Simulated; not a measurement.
# LaN, PBE: a self-consistent calculation at fixed positions

Program: an electronic-structure code (development build), plane waves with its own PAW datasets. The cell is a slab in vacuum. It was generated, and needn't be a real material.

## Input

Lengths are in Å, energies in eV and positions fractional. Keys for the starting density, mixing and convergence are left out.

```yaml
crystal:
  lattice:
    - [3.689023, 0.0, 0.0]
    - [1.830074, 3.204936, 0.0]
    - [0.0, 0.0, 12.779333]
  atoms:
    - { symbol: La, position: [0.171537, 0.360943, 0.198245] }
    - { symbol: "N", position: [0.538793, 0.532362, 0.062595] }
kpoints:
  mp_grid: { grid: [6, 6, 1], shift: [0.5, 0.5, 0.0] }
magnetization:
  spin_polarized: false
scf:
  occupations: { method: fermi_dirac }
  lower_state_search: "off"
hamiltonian:
  pseudopotentials: { kind: paw }
  xc: pbe
basis:
  ecutwfc: 420
```

## Result

- Free energy: -6631.6468 eV per cell, -3315.8234 eV per atom (its zero depends on the PAW datasets)
- Energy extrapolated to zero smearing: -6631.6183 eV per cell
- Valence electrons: 16
- k-points at the start of the run: 18
- Spin: not polarised

Electrons near each atom are the smooth valence density's integral over a sphere (radii in Å: La 1.40, N 1.02). The spheres may overlap, only waves up to 11 Å⁻¹ are summed, and the values aren't ionic charges.

| Atom | Electrons |
|---|---|
| La 1 | 8.24 |
| N 2 | 4.34 |

Long-wave Fourier components of the smooth valence density, as its integral over the cell times exp(-iG·r), in electrons:

| h k l | d, Å | Re | Im |
|---|---|---|---|
| 0 0 1 | 12.779 | 7.97 | -11.5 |
| 0 0 2 | 6.390 | -3.33 | -8.46 |
| 0 0 3 | 4.260 | -3.77 | -0.27 |
| 0 1 0 | 3.205 | -6.36 | -2.69 |
| 1 0 0 | 3.204 | -1.35 | -3.00 |
| 0 0 4 | 3.195 | 1.16 | 0.92 |
| 1 1 0 | 3.191 | -1.06 | -0.65 |
| 0 1 1 | 3.109 | -6.85 | 3.57 |
| 0 1 -1 | 3.109 | -1.17 | -4.31 |
| 1 0 1 | 3.107 | -5.61 | -0.99 |
| 1 0 -1 | 3.107 | 0.73 | 0.14 |
| 1 1 1 | 3.096 | 1.74 | 1.56 |
| 1 1 -1 | 3.096 | 1.35 | -3.69 |
| 0 1 2 | 2.865 | -1.49 | 6.51 |

This state isn't known to be the ground state.
